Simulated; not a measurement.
# BGeBr4Li, PBE: a self-consistent calculation at fixed positions

Program: an electronic-structure code (development build), plane waves with its own PAW datasets. The cell is a known structure type with other elements put in, then strained and with its atoms displaced. It was generated, and needn't be a real material.

## Input

Lengths are in Å, energies in eV and positions fractional. Keys for the starting density, mixing and convergence are left out.

```yaml
crystal:
  lattice:
    - [-4.224912, 4.22545, -0.005199]
    - [0.006643, 4.226475, 4.573374]
    - [4.236055, 4.236604, -0.003217]
  atoms:
    - { symbol: B, position: [0.25288, 0.495129, 0.250217] }
    - { symbol: Ge, position: [0.743465, 0.498317, 0.749017] }
    - { symbol: Br, position: [0.62008, 0.278293, 0.102027] }
    - { symbol: Br, position: [0.098154, 0.280756, 0.621922] }
    - { symbol: Br, position: [0.862567, 0.774887, 0.856141] }
    - { symbol: Br, position: [0.363526, 0.775895, 0.36314] }
    - { symbol: Li, position: [0.014276, 0.985142, 0.013656] }
kpoints:
  mp_grid: { grid: [4, 4, 4], shift: [0.5, 0.0, 0.0] }
magnetization:
  spin_polarized: false
scf:
  occupations: { method: fermi_dirac }
  lower_state_search: "off"
hamiltonian:
  pseudopotentials: { kind: paw }
  xc: pbe
basis:
  ecutwfc: 420
```

## Result

- Free energy: -15786.4226 eV per cell, -2255.2032 eV per atom (its zero depends on the PAW datasets)
- Energy extrapolated to zero smearing: -15786.3867 eV per cell
- Valence electrons: 48
- k-points at the start of the run: 32
- Spin: not polarised

Electrons near each atom are the smooth valence density's integral over a sphere (radii in Å: B 1.15, Ge 1.40, Br 1.40, Li 1.40). The spheres may overlap, only waves up to 11 Å⁻¹ are summed, and the values aren't ionic charges.

| Atom | Electrons |
|---|---|
| B 1 | 2.23 |
| Ge 2 | 13.29 |
| Br 3 | 6.23 |
| Br 4 | 6.22 |
| Br 5 | 6.13 |
| Br 6 | 6.15 |
| Li 7 | 3.44 |

Long-wave Fourier components of the smooth valence density, as its integral over the cell times exp(-iG·r), in electrons:

| h k l | d, Å | Re | Im |
|---|---|---|---|
| 0 0 1 | 5.016 | 2.51 | 10.1 |
| 0 1 1 | 5.011 | 2.75 | -10.4 |
| 1 0 0 | 5.008 | 2.26 | 10.0 |
| 1 1 0 | 5.000 | 3.28 | -10.2 |
| 0 1 0 | 4.578 | -11.5 | 0.14 |
| 1 1 1 | 4.231 | 15.2 | 0.34 |
| 1 0 -1 | 4.231 | 15.4 | 0.00 |
| 1 0 1 | 3.110 | -11.4 | 11.2 |
| 1 -1 -1 | 3.108 | -7.14 | -12.2 |
| 1 1 -1 | 3.106 | -7.09 | 11.6 |
| 1 2 1 | 3.104 | -11.2 | -12.6 |
| 0 1 2 | 2.995 | 1.58 | 0.03 |
| 2 1 0 | 2.988 | 1.56 | 0.69 |
| 0 1 -1 | 2.720 | 1.46 | 8.18 |

This state isn't known to be the ground state.
